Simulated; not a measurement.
# Al8C7Mg4, r2SCAN: a self-consistent calculation at fixed positions

Program: an electronic-structure code (development build), plane waves with its own PAW datasets. The cell is a crystal's, with a point defect. It was generated, and needn't be a real material.

## Input

Lengths are in Å, energies in eV and positions fractional. Keys for the starting density, mixing and convergence are left out.

```yaml
crystal:
  lattice:
    - [6.570677, -0.035835, 0.002929]
    - [-3.316372, 5.709155, -0.055087]
    - [0.002522, -0.053328, 5.733893]
  atoms:
    - { symbol: Al, position: [0.152329, 0.334212, 0.369676] }
    - { symbol: Al, position: [0.175417, 0.856225, 0.374299] }
    - { symbol: Al, position: [0.674486, 0.346576, 0.37942] }
    - { symbol: Al, position: [0.653883, 0.840161, 0.420946] }
    - { symbol: Al, position: [0.319074, 0.172881, 0.62563] }
    - { symbol: Al, position: [0.342076, 0.660054, 0.623147] }
    - { symbol: Al, position: [0.827569, 0.170801, 0.62698] }
    - { symbol: Al, position: [0.829165, 0.657495, 0.61584] }
    - { symbol: C, position: [0.163027, 0.345886, 0.725824] }
    - { symbol: C, position: [0.656609, 0.293341, 0.752011] }
    - { symbol: C, position: [0.658998, 0.84534, 0.723774] }
    - { symbol: C, position: [0.330562, 0.156371, 0.263937] }
    - { symbol: C, position: [0.333468, 0.674227, 0.274426] }
    - { symbol: C, position: [0.84808, 0.173406, 0.264501] }
    - { symbol: C, position: [0.817263, 0.681887, 0.279666] }
    - { symbol: Mg, position: [0.969735, 0.968956, 0.011774] }
    - { symbol: Mg, position: [0.03116, 0.513077, 0.981971] }
    - { symbol: Mg, position: [0.509571, 0.994454, 0.001484] }
    - { symbol: Mg, position: [0.502199, 0.511617, 0.008085] }
kpoints:
  mp_grid: { grid: [3, 3, 3], shift: [0.0, 0.0, 0.5] }
magnetization:
  spin_polarized: false
scf:
  occupations: { method: fermi_dirac }
  lower_state_search: "off"
hamiltonian:
  pseudopotentials: { kind: paw }
  xc: r2scan
total_charge: -2
basis:
  ecutwfc: 500
```

## Result

- Free energy: -13763.0422 eV per cell, -724.3706 eV per atom (its zero depends on the PAW datasets)
- Energy extrapolated to zero smearing: -13762.9872 eV per cell
- Valence electrons: 94
- k-points at the start of the run: 14
- Spin: not polarised

Electrons near each atom are the smooth valence density's integral over a sphere (radii in Å: Al 1.40, C 1.06, Mg 1.40). The spheres may overlap, only waves up to 11 Å⁻¹ are summed, and the values aren't ionic charges.

| Atom | Electrons |
|---|---|
| Al 1 | 3.58 |
| Al 2 | 3.36 |
| Al 3 | 3.23 |
| Al 4 | 4.00 |
| Al 5 | 3.12 |
| Al 6 | 3.61 |
| Al 7 | 3.82 |
| Al 8 | 3.08 |
| C 9 | 4.16 |
| C 10 | 4.02 |
| C 11 | 4.29 |
| C 12 | 4.07 |
| C 13 | 4.10 |
| C 14 | 4.11 |
| C 15 | 4.10 |
| Mg 16 | 9.22 |
| Mg 17 | 9.22 |
| Mg 18 | 9.28 |
| Mg 19 | 9.17 |

Long-wave Fourier components of the smooth valence density, as its integral over the cell times exp(-iG·r), in electrons:

| h k l | d, Å | Re | Im |
|---|---|---|---|
| 0 0 1 | 5.733 | 20.8 | -3.23 |
| 1 -1 0 | 5.717 | 0.98 | 6.52 |
| 0 1 0 | 5.690 | -0.58 | 0.18 |
| 1 0 0 | 5.663 | -2.27 | 3.35 |
| 0 1 -1 | 4.077 | -2.98 | 4.78 |
| 1 -1 1 | 4.069 | -3.86 | -0.73 |
| 1 0 -1 | 4.047 | 2.25 | 1.32 |
| 1 -1 -1 | 4.028 | 2.70 | 2.66 |
| 1 0 1 | 4.012 | -2.70 | -0.89 |
| 0 1 1 | 4.001 | 3.02 | -0.04 |
| 1 -2 0 | 3.301 | 2.41 | -3.73 |
| 2 -1 0 | 3.285 | 2.63 | 2.61 |
| 1 1 0 | 3.270 | -3.09 | 4.25 |
| 1 -2 1 | 2.881 | -0.07 | 1.40 |

This state isn't known to be the ground state.
